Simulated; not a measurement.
# SnOYb3NTm3In, a composed functional: a self-consistent calculation at fixed positions

Program: an electronic-structure code (development build), plane waves with its own PAW datasets. The cell is a stack of two films. It was generated, and needn't be a real material.

## Input

Lengths are in Å, energies in eV and positions fractional. Keys for the starting density, mixing and convergence are left out.

```yaml
crystal:
  lattice:
    - [4.82187, 0.036477, -0.058848]
    - [-0.036477, -4.797018, -0.003809]
    - [-0.126133, 0.008164, 10.340438]
  atoms:
    - { symbol: Sn, position: [0.090793, 0.100994, 0.12043] }
    - { symbol: O, position: [0.61283, 0.639009, 0.369127] }
    - { symbol: Yb, position: [0.602075, 0.105112, 0.368529] }
    - { symbol: Yb, position: [0.11669, 0.584053, 0.365694] }
    - { symbol: Yb, position: [0.584989, 0.607961, 0.121972] }
    - { symbol: "N", position: [0.702237, 0.428179, 0.853757] }
    - { symbol: Tm, position: [0.208414, 0.416989, 0.85121] }
    - { symbol: Tm, position: [0.736272, 0.402625, 0.622811] }
    - { symbol: Tm, position: [0.702943, 0.873584, 0.844574] }
    - { symbol: In, position: [0.225976, 0.918255, 0.626798] }
kpoints:
  mp_grid: { grid: [4, 4, 2], shift: [0.0, 0.0, 0.0] }
magnetization:
  spin_polarized: false
scf:
  occupations: { method: fermi_dirac }
  lower_state_search: standard
hamiltonian:
  pseudopotentials: { kind: paw }
  xc: { exchange: r2scan, correlation: pbe }
basis:
  ecutwfc: 500
```

## Result

- Free energy: -92781.5307 eV per cell, -9278.1531 eV per atom (its zero depends on the PAW datasets)
- Energy extrapolated to zero smearing: -92780.9591 eV per cell
- Valence electrons: 179
- k-points at the start of the run: 20
- Spin: not polarised

Electrons near each atom are the smooth valence density's integral over a sphere (radii in Å: Sn 1.40, O 0.95, Yb 1.40, N 1.02, Tm 1.40, In 1.40). The spheres may overlap, only waves up to 11 Å⁻¹ are summed, and the values aren't ionic charges.

| Atom | Electrons |
|---|---|
| Sn 1 | 12.28 |
| O 2 | 5.68 |
| Yb 3 | 22.10 |
| Yb 4 | 22.04 |
| Yb 5 | 21.98 |
| N 6 | 4.86 |
| Tm 7 | 20.90 |
| Tm 8 | 20.90 |
| Tm 9 | 21.02 |
| In 10 | 11.54 |

Long-wave Fourier components of the smooth valence density, as its integral over the cell times exp(-iG·r), in electrons:

| h k l | d, Å | Re | Im |
|---|---|---|---|
| 0 0 1 | 10.338 | -4.68 | 0.62 |
| 0 0 2 | 5.169 | -17.2 | 25.4 |
| 1 0 0 | 4.820 | -15.3 | 19.4 |
| 0 1 0 | 4.797 | -25.6 | 4.17 |
| 1 0 -1 | 4.410 | 2.62 | -10.6 |
| 0 1 -1 | 4.354 | -9.05 | 9.49 |
| 0 1 1 | 4.348 | 6.18 | 6.60 |
| 1 0 1 | 4.329 | -8.04 | 4.12 |
| 1 0 -2 | 3.569 | -6.89 | -2.59 |
| 0 1 -2 | 3.519 | 4.27 | -4.28 |
| 0 1 2 | 3.513 | -2.09 | -0.36 |
| 1 0 2 | 3.483 | 8.09 | 0.16 |
| 0 0 3 | 3.446 | -4.04 | -15.4 |
| 1 -1 0 | 3.426 | -3.16 | 11.9 |

This state isn't known to be the ground state.
